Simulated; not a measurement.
# S4YSb, a composed functional: a self-consistent calculation at fixed positions

Program: an electronic-structure code (development build), plane waves with its own PAW datasets. The cell is a crystal's, with a point defect. It was generated, and needn't be a real material.

## Input

Lengths are in Å, energies in eV and positions fractional. Keys for the starting density, mixing and convergence are left out.

```yaml
crystal:
  lattice:
    - [0.018208, 5.783584, 0.00627]
    - [5.921674, 0.018208, 0.02343]
    - [2.951069, 2.895845, -4.657308]
  atoms:
    - { symbol: S, position: [0.354914, 0.438018, 0.751826] }
    - { symbol: S, position: [0.58308, 0.104241, 0.275125] }
    - { symbol: S, position: [0.886018, 0.84045, 0.722878] }
    - { symbol: S, position: [0.184219, 0.648515, 0.266869] }
    - { symbol: "Y", position: [0.004291, 0.021703, 0.980634] }
    - { symbol: Sb, position: [0.234257, 0.734619, 0.519805] }
kpoints:
  mp_grid: { grid: [2, 2, 2], shift: [0, 0, 0] }
magnetization:
  spin_polarized: false
scf:
  occupations: { method: fermi_dirac }
hamiltonian:
  pseudopotentials: { kind: paw }
  xc:
    exchange: pbe
    correlation: pbe
    exx: [{ coeff: 0.242, omega: 0.576 }, { coeff: 0.065 }]
total_charge: -1
basis:
  ecutwfc: 420
```

## Result

The hybrid ran on the mesh above. Its free energy and density were then corrected to a 4×4×4 mesh, by adding the change that a PBE run showed between the two meshes.

- Free energy: -13942.7331 eV per cell, -2323.7888 eV per atom (its zero depends on the PAW datasets)
- Valence electrons: 51
- k-points at the start of the run: 8
- Spin: not polarised

Electrons near each atom are the smooth valence density's integral over a sphere (radii in Å: S 1.32, Y 1.40, Sb 1.40). The spheres may overlap, only waves up to 11 Å⁻¹ are summed, and the values aren't ionic charges.

| Atom | Electrons |
|---|---|
| S 1 | 5.81 |
| S 2 | 5.56 |
| S 3 | 5.70 |
| S 4 | 5.84 |
| Y 5 | 9.12 |
| Sb 6 | 14.42 |

Long-wave Fourier components of the smooth valence density, as its integral over the cell times exp(-iG·r), in electrons:

| h k l | d, Å | Re | Im |
|---|---|---|---|
| 0 1 0 | 5.020 | 5.88 | 13.7 |
| 0 1 1 | 4.984 | 5.65 | -15.3 |
| 1 0 0 | 4.922 | 7.56 | -14.4 |
| 1 0 1 | 4.913 | 6.73 | 14.8 |
| 0 0 1 | 4.672 | -5.67 | 2.34 |
| 1 1 1 | 4.150 | -4.26 | -2.66 |
| 1 -1 0 | 4.125 | -4.38 | 1.99 |
| 1 1 0 | 3.114 | 15.0 | 11.7 |
| 1 -1 1 | 3.098 | 14.3 | 11.1 |
| 1 1 2 | 3.092 | 13.3 | -10.3 |
| 1 -1 -1 | 3.086 | 15.0 | -9.49 |
| 0 2 1 | 2.961 | 4.85 | 0.98 |
| 2 0 1 | 2.892 | 4.67 | 1.31 |
| 0 1 -1 | 2.766 | 6.71 | -8.17 |

This state isn't known to be the ground state.
